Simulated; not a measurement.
# Ag4C2, PBE: a self-consistent calculation at fixed positions

Program: an electronic-structure code (development build), plane waves with its own PAW datasets. The cell is a known structure type with other elements put in, then strained and with its atoms displaced. It was generated, and needn't be a real material.

## Input

Lengths are in Å, energies in eV and positions fractional. Keys for the starting density, mixing and convergence are left out.

```yaml
crystal:
  lattice:
    - [5.317835, 0.124528, 0.112706]
    - [0.112635, 4.736179, 0.014639]
    - [0.067667, 0.009717, 3.222086]
  atoms:
    - { symbol: Ag, position: [0.685853, 0.235349, 0.989079] }
    - { symbol: Ag, position: [0.332726, 0.75181, 0.992528] }
    - { symbol: Ag, position: [0.162339, 0.223776, 0.530078] }
    - { symbol: Ag, position: [0.857797, 0.737031, 0.468643] }
    - { symbol: C, position: [0.976029, 0.99201, 0.97028] }
    - { symbol: C, position: [0.480798, 0.497481, 0.473864] }
kpoints:
  mp_grid: { grid: [4, 4, 6], shift: [0.5, 0.5, 0.0] }
magnetization:
  spin_polarized: false
scf:
  occupations: { method: fermi_dirac }
  lower_state_search: "off"
hamiltonian:
  pseudopotentials: { kind: paw }
  xc: pbe
basis:
  ecutwfc: 420
```

## Result

- Free energy: -30854.6250 eV per cell, -5142.4375 eV per atom (its zero depends on the PAW datasets)
- Energy extrapolated to zero smearing: -30854.5678 eV per cell
- Valence electrons: 84
- k-points at the start of the run: 48
- Spin: not polarised

Electrons near each atom are the smooth valence density's integral over a sphere (radii in Å: Ag 1.40, C 1.06). The spheres may overlap, only waves up to 11 Å⁻¹ are summed, and the values aren't ionic charges.

| Atom | Electrons |
|---|---|
| Ag 1 | 18.48 |
| Ag 2 | 18.37 |
| Ag 3 | 18.37 |
| Ag 4 | 18.33 |
| C 5 | 3.96 |
| C 6 | 3.64 |

Long-wave Fourier components of the smooth valence density, as its integral over the cell times exp(-iG·r), in electrons:

| h k l | d, Å | Re | Im |
|---|---|---|---|
| 1 0 0 | 5.310 | 4.28 | -0.25 |
| 0 1 0 | 4.732 | 2.95 | 0.34 |
| 1 1 0 | 3.618 | 7.63 | -0.86 |
| 1 -1 0 | 3.453 | 2.87 | -1.24 |
| 0 0 1 | 3.220 | 0.42 | 1.48 |
| 1 0 1 | 2.806 | -16.5 | 1.90 |
| 1 0 -1 | 2.703 | -22.6 | 2.12 |
| 0 1 1 | 2.668 | 8.79 | 1.42 |
| 0 1 -1 | 2.656 | -0.41 | -1.20 |
| 2 0 0 | 2.655 | -17.5 | 3.66 |
| 1 1 1 | 2.445 | 37.1 | 2.05 |
| 1 -1 1 | 2.384 | -37.6 | 4.33 |
| 1 1 -1 | 2.368 | 31.3 | -0.54 |
| 0 2 0 | 2.366 | -36.7 | -6.40 |

This state isn't known to be the ground state.
